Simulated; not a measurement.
# AgTi, r2SCAN with spin-orbit coupling: a self-consistent calculation at fixed positions

Program: an electronic-structure code (development build), plane waves with its own PAW datasets. The cell is strained, with displaced atoms. It was generated, and needn't be a real material.

## Input

Lengths are in Å, energies in eV and positions fractional. Keys for the starting density, mixing and convergence are left out.

```yaml
crystal:
  lattice:
    - [2.971655, 0.005803, 0.070453]
    - [0.005803, 2.949517, -0.045007]
    - [0.098979, -0.063231, 4.10703]
  atoms:
    - { symbol: Ag, position: [0.01404, 0.980006, 0.999783] }
    - { symbol: Ti, position: [0.513645, 0.533281, 0.489138] }
kpoints:
  mp_grid: { grid: [6, 6, 5], shift: [0.5, 0.5, 0.0] }
magnetization:
  noncollinear: true
  spin_orbit: true
scf:
  occupations: { method: fermi_dirac }
hamiltonian:
  pseudopotentials: { kind: paw_fr }
  xc: r2scan
basis:
  ecutwfc: 500
```

## Result

- Free energy: -10099.4963 eV per cell, -5049.7481 eV per atom (its zero depends on the PAW datasets)
- Energy extrapolated to zero smearing: -10099.4388 eV per cell
- Valence electrons: 31
- k-points at the start of the run: 90
- Spin: spinor wavefunctions, with every site's spin moment under 0.01 μB

Electrons near each atom are the smooth valence density's integral over a sphere (radii in Å: Ag 1.40, Ti 1.40). The spheres may overlap, only waves up to 11 Å⁻¹ are summed, and the values aren't ionic charges.

| Atom | Electrons |
|---|---|
| Ag 1 | 18.23 |
| Ti 2 | 10.68 |

Long-wave Fourier components of the smooth valence density, as its integral over the cell times exp(-iG·r), in electrons:

| h k l | d, Å | Re | Im |
|---|---|---|---|
| 0 0 1 | 4.102 | 6.17 | -0.59 |
| 1 0 0 | 2.969 | 5.41 | -0.50 |
| 0 1 0 | 2.948 | 5.48 | 3.05 |
| 1 0 1 | 2.462 | 16.6 | -1.02 |
| 0 1 -1 | 2.430 | 16.1 | -0.33 |
| 0 1 1 | 2.360 | 15.8 | 0.47 |
| 1 0 -1 | 2.352 | 15.8 | -1.79 |
| 1 1 0 | 2.097 | 13.7 | -1.14 |
| 1 -1 0 | 2.087 | 13.6 | -1.25 |
| 0 0 2 | 2.051 | 13.6 | 0.72 |
| 1 -1 1 | 1.903 | 3.11 | -2.49 |
| 1 1 1 | 1.877 | 3.23 | 1.30 |
| 1 1 -1 | 1.859 | 3.34 | 1.82 |
| 1 -1 -1 | 1.820 | 2.78 | -1.77 |

A later search on this cell and these settings reached a lower state, so the state above isn't the ground state.
